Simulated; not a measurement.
# Pd12Cm4, r2SCAN: a self-consistent calculation at fixed positions

Program: an electronic-structure code (development build), plane waves with its own PAW datasets. The cell is strained, with displaced atoms. It was generated, and needn't be a real material.

## Input

Lengths are in Å, energies in eV and positions fractional. Keys for the starting density, mixing and convergence are left out.

```yaml
crystal:
  lattice:
    - [8.381048, 4.048406, -0.047471]
    - [-0.044695, 8.186204, 0.018869]
    - [-0.028452, 0.009434, 4.195966]
  atoms:
    - { symbol: Pd, position: [0.001513, 0.238049, 0.530221], spin: 1.0 }
    - { symbol: Pd, position: [0.992446, 0.768076, 0.489586], spin: 1.0 }
    - { symbol: Pd, position: [0.498256, 0.005044, 0.463996], spin: 1.0 }
    - { symbol: Pd, position: [0.502852, 0.502802, 0.50195], spin: 1.0 }
    - { symbol: Pd, position: [0.25765, 0.374218, 0.502757], spin: 1.0 }
    - { symbol: Pd, position: [0.251308, 0.868997, 0.485188], spin: 1.0 }
    - { symbol: Pd, position: [0.749774, 0.126738, 0.486369], spin: 1.0 }
    - { symbol: Pd, position: [0.757413, 0.627763, 0.504875], spin: 1.0 }
    - { symbol: Pd, position: [0.261839, 0.114975, 0.014014], spin: 1.0 }
    - { symbol: Pd, position: [0.25336, 0.617697, 0.015153], spin: 1.0 }
    - { symbol: Pd, position: [0.758947, 0.349978, 0.982885], spin: 1.0 }
    - { symbol: Pd, position: [0.757519, 0.870339, 0.01267], spin: 1.0 }
    - { symbol: Cm, position: [0.017806, 0.981052, 0.994877], spin: 7.0 }
    - { symbol: Cm, position: [0.998751, 0.48626, 0.976501], spin: 7.0 }
    - { symbol: Cm, position: [0.499247, 0.241758, 0.999327], spin: 7.0 }
    - { symbol: Cm, position: [0.504101, 0.759872, 0.992263], spin: 7.0 }
kpoints:
  mp_grid: { grid: [2, 3, 4], shift: [0.0, 0.5, 0.0] }
magnetization:
  spin_polarized: true
scf:
  occupations: { method: fermi_dirac }
  lower_state_search: "off"
hamiltonian:
  pseudopotentials: { kind: paw }
  xc: r2scan
basis:
  ecutwfc: 500
```

## Result

- Free energy: -148639.1709 eV per cell, -9289.9482 eV per atom (its zero depends on the PAW datasets)
- Energy extrapolated to zero smearing: -148639.1061 eV per cell
- Valence electrons: 288
- k-points at the start of the run: 14
- Spin: collinear

Electrons near each atom are the smooth valence density's integral over a sphere (radii in Å: Pd 1.40, Cm 1.40). The spheres may overlap, only waves up to 11 Å⁻¹ are summed, and the values aren't ionic charges. The spin moments are the program's own, from other spheres that don't overlap.

| Atom | Electrons | Spin moment, μB |
|---|---|---|
| Pd 1 | 17.37 | 0.02 |
| Pd 2 | 17.38 | 0.02 |
| Pd 3 | 17.43 | 0.03 |
| Pd 4 | 17.31 | 0.02 |
| Pd 5 | 17.33 | 0.02 |
| Pd 6 | 17.39 | 0.02 |
| Pd 7 | 17.36 | 0.01 |
| Pd 8 | 17.34 | 0.02 |
| Pd 9 | 17.41 | 0.02 |
| Pd 10 | 17.35 | 0.02 |
| Pd 11 | 17.34 | 0.01 |
| Pd 12 | 17.37 | 0.02 |
| Cm 13 | 15.56 | 6.69 |
| Cm 14 | 15.46 | 6.70 |
| Cm 15 | 15.53 | 6.67 |
| Cm 16 | 15.48 | 6.72 |

Long-wave Fourier components of the smooth valence density, as its integral over the cell times exp(-iG·r), in electrons:

| h k l | d, Å | Re | Im |
|---|---|---|---|
| 1 0 0 | 8.402 | -0.17 | -0.57 |
| 0 1 0 | 7.390 | 6.41 | -0.49 |
| 1 1 0 | 7.328 | 1.16 | 1.82 |
| 1 -1 0 | 4.646 | -0.15 | -2.06 |
| 2 1 0 | 4.600 | 3.31 | -2.31 |
| 2 0 0 | 4.201 | -7.03 | 6.35 |
| 0 0 1 | 4.196 | -6.69 | -2.42 |
| 1 2 0 | 4.093 | -6.86 | -1.21 |
| 1 0 -1 | 3.774 | 3.11 | -7.83 |
| 1 0 1 | 3.734 | -3.07 | 4.63 |
| 0 2 0 | 3.695 | -3.81 | 4.08 |
| 0 1 1 | 3.664 | 5.95 | -8.86 |
| 2 2 0 | 3.664 | 3.68 | 1.76 |
| 1 1 -1 | 3.644 | -8.91 | -2.18 |

This state isn't known to be the ground state. An open f shell has many self-consistent states, and a run often ends in a higher one.
